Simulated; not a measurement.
# Ba2WCoO6, PBE0: a self-consistent calculation at fixed positions

Program: an electronic-structure code (development build), plane waves with its own PAW datasets. The cell is a crystal's, with a point defect. It was generated, and needn't be a real material.

## Input

Lengths are in Å, energies in eV and positions fractional. Keys for the starting density, mixing and convergence are left out.

```yaml
crystal:
  lattice:
    - [0.023122, 4.094793, 4.134534]
    - [4.034767, 0.092871, 4.064785]
    - [4.01704, 4.007317, 0.110599]
  atoms:
    - { symbol: Ba, position: [0.219612, 0.25482, 0.241206] }
    - { symbol: Ba, position: [0.758385, 0.749035, 0.765006] }
    - { symbol: W, position: [0.000416, 0.005111, 0.023906] }
    - { symbol: Co, position: [0.502261, 0.482584, 0.528592] }
    - { symbol: O, position: [0.753359, 0.240337, 0.267195] }
    - { symbol: O, position: [0.278719, 0.719373, 0.261695] }
    - { symbol: O, position: [0.262125, 0.745998, 0.756863] }
    - { symbol: O, position: [0.736828, 0.231022, 0.78692] }
    - { symbol: O, position: [0.247965, 0.267078, 0.722611] }
    - { symbol: O, position: [0.76495, 0.752523, 0.230222] }
kpoints:
  mp_grid: { grid: [2, 2, 2], shift: [0, 0, 0] }
magnetization:
  spin_polarized: false
scf:
  occupations: { method: fermi_dirac }
hamiltonian:
  pseudopotentials: { kind: paw }
  xc: pbe0
total_charge: -1
basis:
  ecutwfc: 420
```

## Result

The hybrid ran on the mesh above. Its free energy and density were then corrected to a 4×4×4 mesh, by adding the change that a PBE run showed between the two meshes.

- Free energy: -30810.1621 eV per cell, -3081.0162 eV per atom (its zero depends on the PAW datasets)
- Valence electrons: 88
- k-points at the start of the run: 8
- Spin: not polarised

Electrons near each atom are the smooth valence density's integral over a sphere (radii in Å: Ba 1.40, W 1.40, Co 1.39, O 0.95). The spheres may overlap, only waves up to 11 Å⁻¹ are summed, and the values aren't ionic charges.

| Atom | Electrons |
|---|---|
| Ba 1 | 7.47 |
| Ba 2 | 7.46 |
| W 3 | 12.90 |
| Co 4 | 17.23 |
| O 5 | 5.81 |
| O 6 | 5.75 |
| O 7 | 5.75 |
| O 8 | 5.78 |
| O 9 | 5.75 |
| O 10 | 5.76 |

Long-wave Fourier components of the smooth valence density, as its integral over the cell times exp(-iG·r), in electrons:

| h k l | d, Å | Re | Im |
|---|---|---|---|
| 1 1 1 | 4.729 | -6.46 | -0.62 |
| 1 0 0 | 4.694 | -4.11 | 0.29 |
| 0 1 0 | 4.586 | -5.35 | -1.86 |
| 0 0 1 | 4.560 | -3.28 | 0.99 |
| 1 1 0 | 4.041 | 23.0 | 2.52 |
| 0 1 1 | 4.014 | 23.0 | -1.08 |
| 1 0 1 | 4.002 | 23.1 | -2.72 |
| 2 1 1 | 2.909 | 16.3 | -2.24 |
| 1 2 1 | 2.862 | 16.1 | 0.42 |
| 1 1 2 | 2.835 | 15.3 | -0.51 |
| 1 0 -1 | 2.834 | 15.8 | 5.86 |
| 1 -1 0 | 2.833 | 16.5 | 1.95 |
| 0 1 -1 | 2.782 | 15.7 | 4.45 |
| 2 2 1 | 2.471 | -5.29 | -1.31 |

This state isn't known to be the ground state.
